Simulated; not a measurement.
# Cu8Zr6Si4, PBE: a self-consistent calculation at fixed positions

Program: an electronic-structure code (development build), plane waves with its own PAW datasets. The cell is a crystal's, with a point defect. It was generated, and needn't be a real material.

## Input

Lengths are in Å, energies in eV and positions fractional. Keys for the starting density, mixing and convergence are left out.

```yaml
crystal:
  lattice:
    - [3.176129, 5.473535, 0.005357]
    - [-3.167887, 5.47264, 3.991002]
    - [3.120019, -5.437276, 3.90365]
  atoms:
    - { symbol: Cu, position: [0.027196, 0.22697, 0.252261] }
    - { symbol: Cu, position: [0.952198, 0.750095, 0.710482] }
    - { symbol: Cu, position: [0.274632, 0.866941, 0.154883] }
    - { symbol: Cu, position: [0.245633, 0.368873, 0.618977] }
    - { symbol: Cu, position: [0.753566, 0.011685, 0.988312] }
    - { symbol: Cu, position: [0.710281, 0.512462, 0.508475] }
    - { symbol: Cu, position: [0.995284, 0.65289, 0.395457] }
    - { symbol: Zr, position: [0.981424, 0.112911, 0.872815] }
    - { symbol: Si, position: [0.340475, 0.665412, 0.321308] }
    - { symbol: Si, position: [0.342054, 0.139767, 0.827881] }
    - { symbol: Si, position: [0.707808, 0.810911, 0.160783] }
    - { symbol: Si, position: [0.653604, 0.336764, 0.667184] }
    - { symbol: Cu, position: [0.557644, 0.483485, 0.038118] }
    - { symbol: Zr, position: [0.602414, 0.95408, 0.528777] }
    - { symbol: Zr, position: [0.448067, 0.258827, 0.2567] }
    - { symbol: Zr, position: [0.431341, 0.751796, 0.78659] }
    - { symbol: Zr, position: [0.001655, 0.033526, 0.447293] }
    - { symbol: Zr, position: [0.023648, 0.536978, 0.970422] }
kpoints:
  mp_grid: { grid: [4, 3, 3], shift: [0.0, 0.0, 0.0] }
magnetization:
  spin_polarized: false
scf:
  occupations: { method: fermi_dirac }
  lower_state_search: "off"
hamiltonian:
  pseudopotentials: { kind: paw }
  xc: pbe
basis:
  ecutwfc: 420
```

## Result

- Free energy: -80651.0320 eV per cell, -4480.6129 eV per atom (its zero depends on the PAW datasets)
- Energy extrapolated to zero smearing: -80650.8710 eV per cell
- Valence electrons: 240
- k-points at the start of the run: 19
- Spin: not polarised

Electrons near each atom are the smooth valence density's integral over a sphere (radii in Å: Cu 1.40, Zr 1.40, Si 1.40). The spheres may overlap, only waves up to 11 Å⁻¹ are summed, and the values aren't ionic charges.

| Atom | Electrons |
|---|---|
| Cu 1 | 18.81 |
| Cu 2 | 19.16 |
| Cu 3 | 18.96 |
| Cu 4 | 18.69 |
| Cu 5 | 18.99 |
| Cu 6 | 18.93 |
| Cu 7 | 18.90 |
| Zr 8 | 10.61 |
| Si 9 | 3.99 |
| Si 10 | 3.78 |
| Si 11 | 3.93 |
| Si 12 | 3.88 |
| Cu 13 | 18.44 |
| Zr 14 | 10.35 |
| Zr 15 | 10.17 |
| Zr 16 | 10.17 |
| Zr 17 | 10.25 |
| Zr 18 | 10.16 |

Long-wave Fourier components of the smooth valence density, as its integral over the cell times exp(-iG·r), in electrons:

| h k l | d, Å | Re | Im |
|---|---|---|---|
| 0 1 0 | 6.442 | -8.54 | 10.2 |
| 0 0 1 | 6.351 | -4.91 | -8.60 |
| 1 0 0 | 5.485 | 26.6 | 7.13 |
| 1 1 -1 | 5.464 | 58.3 | 9.57 |
| 0 1 -1 | 5.457 | 35.8 | 3.23 |
| 1 1 0 | 4.942 | 4.06 | 6.69 |
| 1 0 -1 | 4.933 | -7.04 | 3.04 |
| 0 1 1 | 3.947 | 9.15 | -8.93 |
| 1 -1 0 | 3.683 | 18.0 | -5.82 |
| 1 2 -1 | 3.674 | 9.08 | 3.68 |
| 1 0 1 | 3.652 | -28.3 | 0.14 |
| 1 1 -2 | 3.636 | 10.5 | 10.1 |
| 0 2 -1 | 3.323 | 22.2 | -0.41 |
| 0 1 -2 | 3.285 | -14.7 | -6.70 |

This state isn't known to be the ground state.
